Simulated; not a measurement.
# Pd2Y2Ge4, a composed functional: a self-consistent calculation at fixed positions

Program: an electronic-structure code (development build), plane waves with its own PAW datasets. The cell is a known structure type with other elements put in, at an estimated volume. It was generated, and needn't be a real material.

## Input

Lengths are in Å, energies in eV and positions fractional. Keys for the starting density, mixing and convergence are left out.

```yaml
crystal:
  lattice:
    - [4.15099254, 0.0, 0.0]
    - [2.07549627, -5.01174214, 0.0]
    - [0.0, 0.0, -7.02221132]
  atoms:
    - { symbol: Pd, position: [0.78756, 0.42488, 0.75] }
    - { symbol: Pd, position: [0.21244, 0.57512, 0.25] }
    - { symbol: "Y", position: [0.06858, 0.86284, 0.75] }
    - { symbol: "Y", position: [0.93142, 0.13716, 0.25] }
    - { symbol: Ge, position: [0.35706, 0.28588, 0.95022] }
    - { symbol: Ge, position: [0.64294, 0.71412, 0.45022] }
    - { symbol: Ge, position: [0.64294, 0.71412, 0.04978] }
    - { symbol: Ge, position: [0.35706, 0.28588, 0.54978] }
kpoints:
  mp_grid: { grid: [5, 4, 3], shift: [0.0, 0.0, 0.0] }
magnetization:
  spin_polarized: false
scf:
  occupations: { method: fermi_dirac }
  lower_state_search: "off"
hamiltonian:
  pseudopotentials: { kind: paw }
  xc: { exchange: { rpw86: 0.19, slater: 0.81 }, correlation: lyp }
basis:
  ecutwfc: 420
```

## Result

- Free energy: -37973.9719 eV per cell, -4746.7465 eV per atom (its zero depends on the PAW datasets)
- Energy extrapolated to zero smearing: -37973.9128 eV per cell
- Valence electrons: 114
- k-points at the start of the run: 22
- Spin: not polarised

Electrons near each atom are the smooth valence density's integral over a sphere (radii in Å: Pd 1.40, Y 1.40, Ge 1.40). The spheres may overlap, only waves up to 11 Å⁻¹ are summed, and the values aren't ionic charges.

| Atom | Electrons |
|---|---|
| Pd 1 | 17.67 |
| Pd 2 | 17.67 |
| Y 3 | 8.98 |
| Y 4 | 8.98 |
| Ge 5 | 13.08 |
| Ge 6 | 13.08 |
| Ge 7 | 13.08 |
| Ge 8 | 13.08 |

Long-wave Fourier components of the smooth valence density, as the integral over the cell of the density times exp(-iG·r), in electrons:

| h k l | d, Å | Re | Im |
|---|---|---|---|
| 0 1 0 | 5.012 | -27.3 | 0.00 |
| 0 1 1 | 4.079 | 15.6 | 0.00 |
| 0 1 -1 | 4.079 | -15.6 | 0.00 |
| 1 0 0 | 3.835 | -8.75 | 0.00 |
| 1 1 0 | 3.835 | -8.75 | 0.00 |
| 0 0 2 | 3.511 | -4.20 | 0.00 |
| 1 0 1 | 3.366 | -9.82 | 0.00 |
| 1 0 -1 | 3.366 | 9.82 | 0.00 |
| 1 1 1 | 3.366 | 9.82 | 0.00 |
| 1 1 -1 | 3.366 | -9.82 | 0.00 |
| 0 1 2 | 2.876 | 6.79 | 0.00 |
| 0 1 -2 | 2.876 | 6.79 | 0.00 |
| 1 2 0 | 2.603 | 21.1 | 0.00 |
| 1 -1 0 | 2.603 | 21.1 | 0.00 |

This state isn't known to be the ground state.
